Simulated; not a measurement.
# BiC2H6Cl, PBE: a self-consistent calculation at fixed positions

Program: an electronic-structure code (development build), plane waves with its own PAW datasets. The system is an isolated atom, molecule or cluster in a periodic box.

## Input

Lengths are in Å, energies in eV and positions fractional. Keys for the starting density, mixing and convergence are left out.

```yaml
crystal:
  lattice:
    - [15.276578, 0.0, 0.0]
    - [0.0, 15.276578, 0.0]
    - [0.0, 0.0, 15.276578]
  atoms:
    - { symbol: Bi, position: [0.5, 0.5, 0.5] }
    - { symbol: C, position: [0.637207436, 0.5, 0.5] }
    - { symbol: H, position: [0.660753285, 0.5, 0.567354039] }
    - { symbol: H, position: [0.660753285, 0.441669691, 0.466322981] }
    - { symbol: H, position: [0.660753285, 0.558330309, 0.466322981] }
    - { symbol: C, position: [0.431396282, 0.618825125, 0.5] }
    - { symbol: H, position: [0.419623357, 0.639216429, 0.567354039] }
    - { symbol: H, position: [0.470138886, 0.668381583, 0.466322981] }
    - { symbol: H, position: [0.369107828, 0.610051275, 0.466322981] }
    - { symbol: Cl, position: [0.419922984, 0.36130254, 0.5] }
kpoints:
  mp_grid: { grid: [1, 1, 1], shift: [0.0, 0.0, 0.0] }
magnetization:
  spin_polarized: false
scf:
  occupations: { method: fermi_dirac, width: 0.0683 }
  lower_state_search: "off"
hamiltonian:
  pseudopotentials: { kind: paw }
  xc: pbe
basis:
  ecutwfc: 420
```

## Result

- Free energy: -14071.2633 eV per cell, -1407.1263 eV per atom (its zero depends on the PAW datasets)
- Energy extrapolated to zero smearing: -14071.1692 eV per cell
- Valence electrons: 36
- k-points at the start of the run: 1
- Spin: not polarised

Electrons near each atom are the smooth valence density's integral over a sphere (radii in Å: Bi 1.40, C 1.06, H 0.66, Cl 1.28). The spheres may overlap, only waves up to 11 Å⁻¹ are summed, and the values aren't ionic charges.

| Atom | Electrons |
|---|---|
| Bi 1 | 13.14 |
| C 2 | 4.47 |
| H 3 | 0.87 |
| H 4 | 0.86 |
| H 5 | 0.87 |
| C 6 | 4.47 |
| H 7 | 0.87 |
| H 8 | 0.86 |
| H 9 | 0.86 |
| Cl 10 | 6.18 |

Long-wave Fourier components of the smooth valence density, as its integral over the cell times exp(-iG·r), in electrons:

| h k l | d, Å | Re | Im |
|---|---|---|---|
| 0 0 1 | 15.277 | -34.8 | -0.02 |
| 0 1 0 | 15.277 | -30.4 | -0.57 |
| 1 0 0 | 15.277 | -30.7 | -0.99 |
| 0 1 1 | 10.802 | 29.4 | 0.58 |
| 0 1 -1 | 10.802 | 29.4 | 0.59 |
| 1 0 1 | 10.802 | 29.8 | 0.98 |
| 1 0 -1 | 10.802 | 29.7 | 0.97 |
| 1 1 0 | 10.802 | 25.4 | -0.61 |
| 1 -1 0 | 10.802 | 26.4 | -1.38 |
| 1 1 1 | 8.820 | -24.5 | 0.57 |
| 1 1 -1 | 8.820 | -24.6 | 0.51 |
| 1 -1 1 | 8.820 | -25.6 | 1.34 |
| 1 -1 -1 | 8.820 | -25.6 | 1.35 |
| 0 0 2 | 7.638 | 31.6 | 0.12 |

This state isn't known to be the ground state.
